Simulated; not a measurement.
# H4Si2Rb6, r2SCAN: a self-consistent calculation at fixed positions

Program: an electronic-structure code (development build), plane waves with its own PAW datasets. The cell is a known structure type with other elements put in, at an estimated volume. It was generated, and needn't be a real material.

## Input

Lengths are in Å, energies in eV and positions fractional. Keys for the starting density, mixing and convergence are left out.

```yaml
crystal:
  lattice:
    - [4.743644, 4.583888, 0.0]
    - [4.743644, -4.583888, 0.0]
    - [3.369036, 0.0, -8.741509]
  atoms:
    - { symbol: H, position: [0.0956, 0.6534, 0.6431] }
    - { symbol: H, position: [0.3466, 0.9044, 0.8569] }
    - { symbol: H, position: [0.9044, 0.3466, 0.3569] }
    - { symbol: H, position: [0.6534, 0.0956, 0.1431] }
    - { symbol: Si, position: [0.22, 0.78, 0.75] }
    - { symbol: Si, position: [0.78, 0.22, 0.25] }
    - { symbol: Rb, position: [0.1523, 0.8477, 0.25] }
    - { symbol: Rb, position: [0.8477, 0.1523, 0.75] }
    - { symbol: Rb, position: [0.346, 0.2414, 0.5181] }
    - { symbol: Rb, position: [0.7586, 0.654, 0.9819] }
    - { symbol: Rb, position: [0.654, 0.7586, 0.4819] }
    - { symbol: Rb, position: [0.2414, 0.346, 0.0181] }
kpoints:
  mp_grid: { grid: [3, 3, 2], shift: [0.5, 0.5, 0.5] }
magnetization:
  spin_polarized: false
scf:
  occupations: { method: fermi_dirac }
  lower_state_search: "off"
hamiltonian:
  pseudopotentials: { kind: paw }
  xc: r2scan
basis:
  ecutwfc: 500
```

## Result

- Free energy: -21005.4098 eV per cell, -1750.4508 eV per atom (its zero depends on the PAW datasets)
- Energy extrapolated to zero smearing: -21005.2367 eV per cell
- Valence electrons: 66
- k-points at the start of the run: 6
- Spin: not polarised

Electrons near each atom are the smooth valence density's integral over a sphere (radii in Å: H 0.66, Si 1.40, Rb 1.40). The spheres may overlap, only waves up to 11 Å⁻¹ are summed, and the values aren't ionic charges.

| Atom | Electrons |
|---|---|
| H 1 | 0.60 |
| H 2 | 0.60 |
| H 3 | 0.60 |
| H 4 | 0.60 |
| Si 5 | 3.13 |
| Si 6 | 3.13 |
| Rb 7 | 7.46 |
| Rb 8 | 7.46 |
| Rb 9 | 7.49 |
| Rb 10 | 7.49 |
| Rb 11 | 7.49 |
| Rb 12 | 7.49 |

Long-wave Fourier components of the smooth valence density, as its integral over the cell times exp(-iG·r), in electrons:

| h k l | d, Å | Re | Im |
|---|---|---|---|
| 0 1 0 | 6.368 | 2.65 | 0.00 |
| 1 0 0 | 6.368 | 2.65 | 0.00 |
| 0 1 1 | 5.929 | -3.52 | 0.00 |
| 1 0 1 | 5.929 | 3.52 | 0.00 |
| 0 1 -1 | 4.611 | -9.05 | 0.00 |
| 1 0 -1 | 4.611 | 9.05 | 0.00 |
| 1 -1 0 | 4.584 | 7.19 | 0.00 |
| 1 1 0 | 4.426 | -3.93 | 0.00 |
| 0 0 2 | 4.371 | 5.93 | 0.00 |
| 0 1 2 | 4.138 | -17.4 | 0.00 |
| 1 0 2 | 4.138 | -17.4 | 0.00 |
| 1 -1 1 | 4.060 | -6.50 | 0.00 |
| 1 -1 -1 | 4.060 | 6.50 | 0.00 |
| 1 1 2 | 3.886 | -27.2 | 0.00 |

This state isn't known to be the ground state.
